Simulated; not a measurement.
# TiB2, PBE: a self-consistent calculation at fixed positions

Program: an electronic-structure code (development build), plane waves with its own PAW datasets. The cell is a known structure type with other elements put in, then strained and with its atoms displaced. It was generated, and needn't be a real material.

## Input

Lengths are in Å, energies in eV and positions fractional. Keys for the starting density, mixing and convergence are left out.

```yaml
crystal:
  lattice:
    - [-1.8241, 2.00841, 0.033523]
    - [1.698563, -0.052638, 3.720899]
    - [1.799737, 1.985836, -0.077061]
  atoms:
    - { symbol: Ti, position: [0.000708, 0.986246, 0.003309] }
    - { symbol: B, position: [0.347648, 0.631533, 0.679701] }
    - { symbol: B, position: [0.717131, 0.375827, 0.346836] }
kpoints:
  mp_grid: { grid: [7, 5, 7], shift: [0.5, 0.5, 0.5] }
magnetization:
  spin_polarized: false
scf:
  occupations: { method: fermi_dirac }
  lower_state_search: "off"
hamiltonian:
  pseudopotentials: { kind: paw }
  xc: pbe
basis:
  ecutwfc: 420
```

## Result

- Free energy: -2810.3896 eV per cell, -936.7965 eV per atom (its zero depends on the PAW datasets)
- Energy extrapolated to zero smearing: -2810.3638 eV per cell
- Valence electrons: 18
- k-points at the start of the run: 123
- Spin: not polarised

Electrons near each atom are the smooth valence density's integral over a sphere (radii in Å: Ti 1.40, B 1.15). The spheres may overlap, only waves up to 11 Å⁻¹ are summed, and the values aren't ionic charges.

| Atom | Electrons |
|---|---|
| Ti 1 | 11.64 |
| B 2 | 2.88 |
| B 3 | 2.83 |

Long-wave Fourier components of the smooth valence density, as its integral over the cell times exp(-iG·r), in electrons:

| h k l | d, Å | Re | Im |
|---|---|---|---|
| 0 1 0 | 3.770 | 6.10 | 0.82 |
| 1 0 0 | 2.566 | 5.60 | 0.16 |
| 0 0 1 | 2.560 | 5.35 | -0.04 |
| 1 -1 0 | 2.518 | 5.52 | -0.42 |
| 0 1 1 | 2.466 | 5.63 | 0.48 |
| 1 0 1 | 1.997 | 5.82 | -0.43 |
| 0 2 0 | 1.885 | 4.26 | 0.75 |
| 0 1 -1 | 1.885 | 5.08 | 0.50 |
| 1 1 0 | 1.868 | 4.97 | 0.19 |
| 1 -2 0 | 1.812 | 4.56 | -0.80 |
| 1 -1 -1 | 1.809 | 4.66 | -0.34 |
| 1 -1 1 | 1.781 | 3.68 | -0.38 |
| 0 2 1 | 1.776 | 4.37 | 0.54 |
| 1 1 1 | 1.748 | 3.57 | 0.34 |

This state isn't known to be the ground state.
